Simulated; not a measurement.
# Si2N2, PBE: a self-consistent calculation at fixed positions

Program: an electronic-structure code (development build), plane waves with its own PAW datasets. The cell is a known structure type with other elements put in, at an estimated volume. It was generated, and needn't be a real material.

## Input

Lengths are in Å, energies in eV and positions fractional. Keys for the starting density, mixing and convergence are left out.

```yaml
crystal:
  lattice:
    - [1.504394, 2.605687, 0.0]
    - [-1.504394, 2.605687, 0.0]
    - [0.0, 0.0, 4.981823]
  atoms:
    - { symbol: Si, position: [0.66667, 0.66666, 0.0] }
    - { symbol: Si, position: [0.33334, 0.33333, 0.5] }
    - { symbol: "N", position: [0.66667, 0.66666, 0.375] }
    - { symbol: "N", position: [0.33334, 0.33333, 0.875] }
kpoints:
  mp_grid: { grid: [7, 7, 4], shift: [0.0, 0.0, 0.5] }
magnetization:
  spin_polarized: false
scf:
  occupations: { method: gaussian, width: 0.196 }
  lower_state_search: "off"
hamiltonian:
  pseudopotentials: { kind: paw }
  xc: pbe
basis:
  ecutwfc: 420
```

## Result

- Free energy: -2038.8495 eV per cell, -509.7124 eV per atom (its zero depends on the PAW datasets)
- Energy extrapolated to zero smearing: -2038.8319 eV per cell
- Valence electrons: 18
- k-points at the start of the run: 16
- Spin: not polarised

Electrons near each atom are the smooth valence density's integral over a sphere (radii in Å: Si 1.40, N 1.02). The spheres may overlap, only waves up to 11 Å⁻¹ are summed, and the values aren't ionic charges.

| Atom | Electrons |
|---|---|
| Si 1 | 4.76 |
| Si 2 | 4.76 |
| N 3 | 5.22 |
| N 4 | 5.22 |

Long-wave Fourier components of the smooth valence density, as its integral over the cell times exp(-iG·r), in electrons:

| h k l | d, Å | Re | Im |
|---|---|---|---|
| 1 1 0 | 2.606 | -3.54 | 0.00 |
| 0 1 0 | 2.606 | -3.54 | 0.00 |
| 1 0 0 | 2.606 | -3.54 | 0.00 |
| 0 0 2 | 2.491 | 1.03 | 5.61 |
| 1 1 1 | 2.309 | -3.24 | 2.66 |
| 1 1 -1 | 2.309 | 3.24 | 2.66 |
| 0 1 1 | 2.309 | 3.24 | -2.66 |
| 0 1 -1 | 2.309 | -3.24 | -2.66 |
| 1 0 1 | 2.309 | 3.24 | -2.66 |
| 1 0 -1 | 2.309 | -3.24 | -2.66 |
| 0 1 2 | 1.800 | 0.07 | -1.79 |
| 0 1 -2 | 1.800 | 0.07 | 1.79 |
| 1 0 2 | 1.800 | 0.07 | -1.79 |
| 1 0 -2 | 1.800 | 0.07 | 1.79 |

This state isn't known to be the ground state.
